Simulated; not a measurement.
# LuGe3, r2SCAN: a self-consistent calculation at fixed positions

Program: an electronic-structure code (development build), plane waves with its own PAW datasets. The cell is a known structure type with other elements put in, at an estimated volume. It was generated, and needn't be a real material.

## Input

Lengths are in Å, energies in eV and positions fractional. Keys for the starting density, mixing and convergence are left out.

```yaml
crystal:
  lattice:
    - [4.185936, 0.0, 0.0]
    - [0.0, 4.185936, 0.0]
    - [0.0, 0.0, 4.185936]
  atoms:
    - { symbol: Lu, position: [0.0, 0.0, 0.0] }
    - { symbol: Ge, position: [0.0, 0.5, 0.5] }
    - { symbol: Ge, position: [0.5, 0.0, 0.5] }
    - { symbol: Ge, position: [0.5, 0.5, 0.0] }
kpoints:
  mp_grid: { grid: [4, 4, 4], shift: [0.0, 0.0, 0.0] }
magnetization:
  spin_polarized: false
scf:
  occupations: { method: gaussian, width: 0.2472 }
  lower_state_search: "off"
hamiltonian:
  pseudopotentials: { kind: paw }
  xc: r2scan
basis:
  ecutwfc: 500
```

## Result

- Free energy: -27653.4164 eV per cell, -6913.3541 eV per atom (its zero depends on the PAW datasets)
- Energy extrapolated to zero smearing: -27653.3847 eV per cell
- Valence electrons: 67
- k-points at the start of the run: 10
- Spin: not polarised

Electrons near each atom are the smooth valence density's integral over a sphere (radii in Å: Lu 1.40, Ge 1.40). The spheres may overlap, only waves up to 11 Å⁻¹ are summed, and the values aren't ionic charges.

| Atom | Electrons |
|---|---|
| Lu 1 | 22.98 |
| Ge 2 | 12.93 |
| Ge 3 | 12.93 |
| Ge 4 | 12.93 |

Long-wave Fourier components of the smooth valence density, as the integral over the cell of the density times exp(-iG·r), in electrons:

| h k l | d, Å | Re | Im |
|---|---|---|---|
| 0 0 1 | 4.186 | 8.82 | 0.00 |
| 0 1 0 | 4.186 | 8.82 | 0.00 |
| 1 0 0 | 4.186 | 8.82 | 0.00 |
| 0 1 1 | 2.960 | 7.37 | 0.00 |
| 0 1 -1 | 2.960 | 7.37 | 0.00 |
| 1 0 1 | 2.960 | 7.37 | 0.00 |
| 1 0 -1 | 2.960 | 7.37 | 0.00 |
| 1 1 0 | 2.960 | 7.37 | 0.00 |
| 1 -1 0 | 2.960 | 7.37 | 0.00 |
| 1 1 1 | 2.417 | 40.0 | 0.00 |
| 1 1 -1 | 2.417 | 40.0 | 0.00 |
| 1 -1 1 | 2.417 | 40.0 | 0.00 |
| 1 -1 -1 | 2.417 | 40.0 | 0.00 |
| 0 0 2 | 2.093 | 35.7 | 0.00 |

This state isn't known to be the ground state.
